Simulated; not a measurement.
# Ti3O3, BLYP: a self-consistent calculation at fixed positions

Program: an electronic-structure code (development build), plane waves with its own PAW datasets. The cell is a known structure type with other elements put in, at an estimated volume. It was generated, and needn't be a real material.

## Input

Lengths are in Å, energies in eV and positions fractional. Keys for the starting density, mixing and convergence are left out.

```yaml
crystal:
  lattice:
    - [4.063702, 0.0, 0.0]
    - [0.0, 4.063702, 0.0]
    - [0.0, 0.0, 4.063702]
  atoms:
    - { symbol: Ti, position: [0.5, 0.5, 0.0] }
    - { symbol: Ti, position: [0.0, 0.5, 0.5] }
    - { symbol: Ti, position: [0.5, 0.0, 0.5] }
    - { symbol: O, position: [0.5, 0.0, 0.0] }
    - { symbol: O, position: [0.0, 0.5, 0.0] }
    - { symbol: O, position: [0.0, 0.0, 0.5] }
kpoints:
  mp_grid: { grid: [5, 5, 5], shift: [0.0, 0.0, 0.0] }
magnetization:
  spin_polarized: false
scf:
  occupations: { method: fermi_dirac }
hamiltonian:
  pseudopotentials: { kind: paw }
  xc: blyp
basis:
  ecutwfc: 420
```

## Result

- Free energy: -9233.6368 eV per cell, -1538.9395 eV per atom (its zero depends on the PAW datasets)
- Energy extrapolated to zero smearing: -9233.5642 eV per cell
- Valence electrons: 54
- k-points at the start of the run: 10
- Spin: not polarised

Electrons near each atom are the smooth valence density's integral over a sphere (radii in Å: Ti 1.40, O 0.95). The spheres may overlap, only waves up to 11 Å⁻¹ are summed, and the values aren't ionic charges.

| Atom | Electrons |
|---|---|
| Ti 1 | 11.51 |
| Ti 2 | 11.51 |
| Ti 3 | 11.51 |
| O 4 | 5.78 |
| O 5 | 5.78 |
| O 6 | 5.78 |

Long-wave Fourier components of the smooth valence density, as its integral over the cell times exp(-iG·r), in electrons:

| h k l | d, Å | Re | Im |
|---|---|---|---|
| 0 0 1 | 4.064 | -3.80 | 0.00 |
| 0 1 0 | 4.064 | -3.80 | 0.00 |
| 1 0 0 | 4.064 | -3.80 | 0.00 |
| 0 1 1 | 2.873 | -11.2 | 0.00 |
| 0 1 -1 | 2.873 | -11.2 | 0.00 |
| 1 0 1 | 2.873 | -11.2 | 0.00 |
| 1 0 -1 | 2.873 | -11.2 | 0.00 |
| 1 1 0 | 2.873 | -11.2 | 0.00 |
| 1 -1 0 | 2.873 | -11.2 | 0.00 |
| 1 1 1 | 2.346 | 6.42 | 0.00 |
| 1 1 -1 | 2.346 | 6.42 | 0.00 |
| 1 -1 1 | 2.346 | 6.42 | 0.00 |
| 1 -1 -1 | 2.346 | 6.42 | 0.00 |
| 0 0 2 | 2.032 | 24.3 | 0.00 |

This state isn't known to be the ground state.
